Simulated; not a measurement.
# O2, PBE: a self-consistent calculation at fixed positions

Program: an electronic-structure code (development build), plane waves with its own PAW datasets. The system is an isolated atom, molecule or cluster in a periodic box.

## Input

Lengths are in Å, energies in eV and positions fractional. Keys for the starting density, mixing and convergence are left out.

```yaml
crystal:
  lattice:
    - [6.306296, 0.0, 0.0]
    - [0.0, 9.313695, 0.0]
    - [0.0, 0.0, 8.889579]
  atoms:
    - { symbol: O, position: [0.043062, 0.846737, 0.379959] }
    - { symbol: O, position: [0.048465, 0.723158, 0.353226] }
kpoints:
  mp_grid: { grid: [1, 1, 1], shift: [0.0, 0.0, 0.0] }
magnetization:
  spin_polarized: false
scf:
  occupations: { method: fermi_dirac }
  lower_state_search: "off"
hamiltonian:
  pseudopotentials: { kind: paw }
  xc: pbe
basis:
  ecutwfc: 420
```

## Result

- Free energy: -1128.9989 eV per cell, -564.4994 eV per atom (its zero depends on the PAW datasets)
- Energy extrapolated to zero smearing: -1128.8602 eV per cell
- Valence electrons: 12
- k-points at the start of the run: 1
- Spin: not polarised

Electrons near each atom are the smooth valence density's integral over a sphere (radii in Å: O 0.95). The spheres may overlap, only waves up to 11 Å⁻¹ are summed, and the values aren't ionic charges.

| Atom | Electrons |
|---|---|
| O 1 | 6.00 |
| O 2 | 6.00 |

Long-wave Fourier components of the smooth valence density, as its integral over the cell times exp(-iG·r), in electrons:

| h k l | d, Å | Re | Im |
|---|---|---|---|
| 0 1 0 | 9.314 | 2.32 | 10.4 |
| 0 0 1 | 8.890 | -7.66 | -8.52 |
| 0 1 1 | 6.431 | 5.69 | -8.00 |
| 0 1 -1 | 6.431 | -9.18 | -5.17 |
| 1 0 0 | 6.306 | 10.6 | -3.13 |
| 1 1 0 | 5.222 | 4.80 | 8.63 |
| 1 -1 0 | 5.222 | -0.66 | -9.71 |
| 1 0 1 | 5.144 | -8.99 | -5.52 |
| 1 0 -1 | 5.144 | -4.53 | 9.50 |
| 0 2 0 | 4.657 | -6.55 | 3.08 |
| 1 1 1 | 4.503 | 2.97 | -8.63 |
| 1 1 -1 | 4.503 | -9.52 | -2.18 |
| 1 -1 1 | 4.503 | -6.73 | 6.93 |
| 1 -1 -1 | 4.503 | 7.06 | 5.53 |

This state isn't known to be the ground state.
